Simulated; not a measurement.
# RhCd3NP, a composed functional: a self-consistent calculation at fixed positions

Program: an electronic-structure code (development build), plane waves with its own PAW datasets. The cell is a crystal's, with a point defect. It was generated, and needn't be a real material.

## Input

Lengths are in Å, energies in eV and positions fractional. Keys for the starting density, mixing and convergence are left out.

```yaml
crystal:
  lattice:
    - [4.680746, -0.039203, -0.033402]
    - [-0.039203, 4.624141, 0.001144]
    - [-0.033402, 0.001144, 4.715107]
  atoms:
    - { symbol: Rh, position: [0.014606, 0.023537, 0.984086], spin: 1.0 }
    - { symbol: Cd, position: [0.007875, 0.501461, 0.494624] }
    - { symbol: Cd, position: [0.501075, 0.01746, 0.477602] }
    - { symbol: Cd, position: [0.483001, 0.49991, 0.992978] }
    - { symbol: "N", position: [0.507927, 0.488932, 0.486182] }
    - { symbol: P, position: [0.42589, 0.077174, 0.05805] }
kpoints:
  mp_grid: { grid: [2, 2, 2], shift: [0, 0, 0] }
magnetization:
  spin_polarized: true
scf:
  occupations: { method: fermi_dirac }
hamiltonian:
  pseudopotentials: { kind: paw }
  xc:
    exchange: pbe
    correlation: pbe
    exx: [{ coeff: 0.372, omega: 0.453 }, { coeff: 0.079 }]
total_charge: 1
basis:
  ecutwfc: 420
```

## Result

The hybrid ran on the mesh above. Its free energy and density were then corrected to a 4×4×4 mesh, by adding the change that a PBE run showed between the two meshes.

- Free energy: -32331.2122 eV per cell, -5388.5354 eV per atom (its zero depends on the PAW datasets)
- Valence electrons: 86
- k-points at the start of the run: 8
- Spin: collinear
- Total spin moment of the cell: about 0.2 μB

Electrons near each atom are the smooth valence density's integral over a sphere (radii in Å: Rh 1.40, Cd 1.40, N 1.02, P 1.39). The spheres may overlap, only waves up to 11 Å⁻¹ are summed, and the values aren't ionic charges. The spin moments are the program's own, from other spheres that don't overlap.

| Atom | Electrons | Spin moment, μB |
|---|---|---|
| Rh 1 | 16.39 | 0.20 |
| Cd 2 | 18.50 | 0.00 |
| Cd 3 | 19.07 | 0.00 |
| Cd 4 | 19.08 | 0.00 |
| N 5 | 4.64 | -0.03 |
| P 6 | 6.53 | 0.00 |

Long-wave Fourier components of the smooth valence density, as its integral over the cell times exp(-iG·r), in electrons:

| h k l | d, Å | Re | Im |
|---|---|---|---|
| 0 0 1 | 4.715 | -3.83 | -2.36 |
| 1 0 0 | 4.680 | -9.91 | -5.11 |
| 0 1 0 | 4.624 | -4.38 | -5.58 |
| 1 0 -1 | 3.345 | -0.79 | -6.29 |
| 1 -1 0 | 3.317 | -0.27 | -1.04 |
| 0 1 1 | 3.302 | 2.41 | -2.47 |
| 0 1 -1 | 3.301 | 3.20 | 0.38 |
| 1 0 1 | 3.298 | -1.07 | -0.07 |
| 1 1 0 | 3.262 | -1.42 | 1.29 |
| 1 -1 -1 | 2.726 | 44.0 | -1.89 |
| 1 -1 1 | 2.700 | 42.3 | 5.56 |
| 1 1 -1 | 2.695 | 41.6 | -7.07 |
| 1 1 1 | 2.670 | 42.2 | 0.66 |
| 0 0 2 | 2.357 | 44.1 | 6.35 |

This state isn't known to be the ground state.
